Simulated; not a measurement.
# TlCl, PBE with spin-orbit coupling: a self-consistent calculation at fixed positions

Program: an electronic-structure code (development build), plane waves with its own PAW datasets. The cell matches entry 1011364 of the Crystallography Open Database, at 1.039 times its volume per atom.

## Input

Lengths are in Å, energies in eV and positions fractional. Keys for the starting density, mixing and convergence are left out.

```yaml
crystal:
  lattice:
    - [3.879485, 0.0, 0.0]
    - [0.0, 3.879485, 0.0]
    - [0.0, 0.0, 3.879485]
  atoms:
    - { symbol: Tl, position: [0.0, 0.0, 0.0] }
    - { symbol: Cl, position: [0.5, 0.5, 0.5] }
kpoints:
  mp_grid: { grid: [5, 5, 5], shift: [0.5, 0.5, 0.5] }
magnetization:
  noncollinear: true
  spin_orbit: true
scf:
  occupations: { method: fermi_dirac }
hamiltonian:
  pseudopotentials: { kind: paw_fr }
  xc: pbe
basis:
  ecutwfc: 420
```

## Result

- Free energy: -12561.2703 eV per cell, -6280.6352 eV per atom (its zero depends on the PAW datasets)
- Energy extrapolated to zero smearing: -12561.2703 eV per cell
- Valence electrons: 20
- k-points at the start of the run: 10
- Spin: spinor wavefunctions, with every site's spin moment under 0.01 μB

Electrons near each atom are the smooth valence density's integral over a sphere (radii in Å: Tl 1.40, Cl 1.28). The spheres may overlap, only waves up to 11 Å⁻¹ are summed, and the values aren't ionic charges.

| Atom | Electrons |
|---|---|
| Tl 1 | 11.11 |
| Cl 2 | 6.15 |

Long-wave Fourier components of the smooth valence density, as its integral over the cell times exp(-iG·r), in electrons:

| h k l | d, Å | Re | Im |
|---|---|---|---|
| 0 0 1 | 3.880 | 3.88 | 0.00 |
| 0 1 0 | 3.880 | 3.88 | 0.00 |
| 1 0 0 | 3.880 | 3.88 | 0.00 |
| 0 1 1 | 2.743 | 9.31 | 0.00 |
| 0 1 -1 | 2.743 | 9.31 | 0.00 |
| 1 0 1 | 2.743 | 9.31 | 0.00 |
| 1 0 -1 | 2.743 | 9.31 | 0.00 |
| 1 1 0 | 2.743 | 9.31 | 0.00 |
| 1 -1 0 | 2.743 | 9.31 | 0.00 |
| 1 1 1 | 2.240 | 2.81 | 0.00 |
| 1 1 -1 | 2.240 | 2.81 | 0.00 |
| 1 -1 1 | 2.240 | 2.81 | 0.00 |
| 1 -1 -1 | 2.240 | 2.81 | 0.00 |
| 0 0 2 | 1.940 | 4.81 | 0.00 |

This state isn't known to be the ground state.
